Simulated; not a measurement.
# Ge2I4Sr2F2Zn2P2, PBE: a self-consistent calculation at fixed positions

Program: an electronic-structure code (development build), plane waves with its own PAW datasets. The cell is a stack of two films. It was generated, and needn't be a real material.

## Input

Lengths are in Å, energies in eV and positions fractional. Keys for the starting density, mixing and convergence are left out.

```yaml
crystal:
  lattice:
    - [4.214758, -0.006427, -0.003583]
    - [0.014804, -9.710123, 0.015517]
    - [-0.008332, -0.015661, 9.78623]
  atoms:
    - { symbol: Ge, position: [0.108874, 0.466928, 0.116097] }
    - { symbol: Ge, position: [0.617295, 0.20194, 0.381702] }
    - { symbol: I, position: [0.625367, 0.672049, 0.15346] }
    - { symbol: I, position: [0.130365, 0.405748, 0.437895] }
    - { symbol: I, position: [0.111025, 0.167245, 0.162142] }
    - { symbol: I, position: [0.637462, 0.903548, 0.426193] }
    - { symbol: Sr, position: [0.38598, 0.876844, 0.663765] }
    - { symbol: Sr, position: [0.905028, 0.201894, 0.863833] }
    - { symbol: F, position: [0.387949, 0.046345, 0.866899] }
    - { symbol: F, position: [0.893744, 0.041192, 0.66587] }
    - { symbol: Zn, position: [0.406418, 0.542966, 0.870732] }
    - { symbol: Zn, position: [0.87294, 0.530698, 0.666363] }
    - { symbol: P, position: [0.886583, 0.705171, 0.872342] }
    - { symbol: P, position: [0.395569, 0.371393, 0.669657] }
kpoints:
  mp_grid: { grid: [4, 2, 2], shift: [0.5, 0.5, 0.5] }
magnetization:
  spin_polarized: false
scf:
  occupations: { method: fermi_dirac, width: 0.0287 }
  lower_state_search: "off"
hamiltonian:
  pseudopotentials: { kind: paw }
  xc: pbe
basis:
  ecutwfc: 420
```

## Result

- Free energy: -55500.1107 eV per cell, -3964.2936 eV per atom (its zero depends on the PAW datasets)
- Energy extrapolated to zero smearing: -55500.1107 eV per cell
- Valence electrons: 164
- k-points at the start of the run: 8
- Spin: not polarised

Electrons near each atom are the smooth valence density's integral over a sphere (radii in Å: Ge 1.40, I 1.40, Sr 1.40, F 0.96, Zn 1.40, P 1.39). The spheres may overlap, only waves up to 11 Å⁻¹ are summed, and the values aren't ionic charges.

| Atom | Electrons |
|---|---|
| Ge 1 | 12.53 |
| Ge 2 | 12.45 |
| I 3 | 15.05 |
| I 4 | 15.10 |
| I 5 | 15.11 |
| I 6 | 15.24 |
| Sr 7 | 8.14 |
| Sr 8 | 8.00 |
| F 9 | 6.67 |
| F 10 | 6.68 |
| Zn 11 | 11.11 |
| Zn 12 | 11.13 |
| P 13 | 4.23 |
| P 14 | 4.44 |

Long-wave Fourier components of the smooth valence density, as its integral over the cell times exp(-iG·r), in electrons:

| h k l | d, Å | Re | Im |
|---|---|---|---|
| 0 0 1 | 9.786 | -5.93 | -6.70 |
| 0 1 0 | 9.710 | -13.0 | -14.6 |
| 0 1 1 | 6.904 | -23.2 | 5.83 |
| 0 1 -1 | 6.882 | -3.73 | 3.13 |
| 0 0 2 | 4.893 | -6.65 | -0.94 |
| 0 2 0 | 4.855 | 17.4 | -10.8 |
| 0 1 2 | 4.375 | 10.4 | 12.6 |
| 0 1 -2 | 4.364 | -15.1 | -14.7 |
| 0 2 1 | 4.355 | -6.49 | -12.8 |
| 0 2 -1 | 4.344 | -3.14 | -60.4 |
| 1 0 0 | 4.215 | 0.73 | 2.55 |
| 1 0 -1 | 3.873 | 5.20 | -14.7 |
| 1 1 0 | 3.871 | -31.1 | -10.9 |
| 1 0 1 | 3.869 | 5.48 | -15.9 |

This state isn't known to be the ground state.
